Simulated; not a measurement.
# Cs2PtCl6, a composed functional: a self-consistent calculation at fixed positions

Program: an electronic-structure code (development build), plane waves with its own PAW datasets. The cell is a known structure type with other elements put in, at an estimated volume. It was generated, and needn't be a real material.

## Input

Lengths are in Å, energies in eV and positions fractional. Keys for the starting density, mixing and convergence are left out.

```yaml
crystal:
  lattice:
    - [0.0, 4.950871, 4.950871]
    - [4.950871, 0.0, 4.950871]
    - [4.950871, 4.950871, 0.0]
  atoms:
    - { symbol: Cs, position: [0.25, 0.25, 0.25] }
    - { symbol: Cs, position: [0.75, 0.75, 0.75] }
    - { symbol: Pt, position: [0.0, 0.0, 0.0] }
    - { symbol: Cl, position: [0.76, 0.24, 0.24] }
    - { symbol: Cl, position: [0.24, 0.76, 0.24] }
    - { symbol: Cl, position: [0.24, 0.76, 0.76] }
    - { symbol: Cl, position: [0.76, 0.24, 0.76] }
    - { symbol: Cl, position: [0.24, 0.24, 0.76] }
    - { symbol: Cl, position: [0.76, 0.76, 0.24] }
kpoints:
  mp_grid: { grid: [2, 2, 2], shift: [0, 0, 0] }
magnetization:
  spin_polarized: false
scf:
  occupations: { method: gaussian, width: 0.0898 }
hamiltonian:
  pseudopotentials: { kind: paw }
  xc:
    exchange: pbe
    correlation: pbe
    exx: { coeff: 0.31, omega: 0.114 }
basis:
  ecutwfc: 420
```

## Result

The hybrid ran on the mesh above. Its free energy and density were then corrected to a 3×3×3 mesh, by adding the change that a PBE run showed between the two meshes.

- Free energy: -30373.2210 eV per cell, -3374.8023 eV per atom (its zero depends on the PAW datasets)
- Valence electrons: 78
- k-points at the start of the run: 3
- Spin: not polarised

Electrons near each atom are the smooth valence density's integral over a sphere (radii in Å: Cs 1.40, Pt 1.40, Cl 1.28). The spheres may overlap, only waves up to 11 Å⁻¹ are summed, and the values aren't ionic charges.

| Atom | Electrons |
|---|---|
| Cs 1 | 6.71 |
| Cs 2 | 6.71 |
| Pt 3 | 16.96 |
| Cl 4 | 6.23 |
| Cl 5 | 6.23 |
| Cl 6 | 6.23 |
| Cl 7 | 6.23 |
| Cl 8 | 6.23 |
| Cl 9 | 6.23 |

Long-wave Fourier components of the smooth valence density, as its integral over the cell times exp(-iG·r), in electrons:

| h k l | d, Å | Re | Im |
|---|---|---|---|
| 0 0 1 | 5.717 | 17.5 | 0.00 |
| 0 1 0 | 5.717 | 17.5 | 0.00 |
| 1 0 0 | 5.717 | 17.5 | 0.00 |
| 1 1 1 | 5.717 | 17.5 | 0.00 |
| 0 1 1 | 4.951 | 13.9 | 0.00 |
| 1 0 1 | 4.951 | 13.9 | 0.00 |
| 1 1 0 | 4.951 | 13.9 | 0.00 |
| 0 1 -1 | 3.501 | 11.4 | 0.00 |
| 1 0 -1 | 3.501 | 11.4 | 0.00 |
| 1 1 2 | 3.501 | 11.4 | 0.00 |
| 1 -1 0 | 3.501 | 11.4 | 0.00 |
| 1 2 1 | 3.501 | 11.4 | 0.00 |
| 2 1 1 | 3.501 | 11.4 | 0.00 |
| 0 1 2 | 2.986 | 10.2 | 0.00 |

This state isn't known to be the ground state.
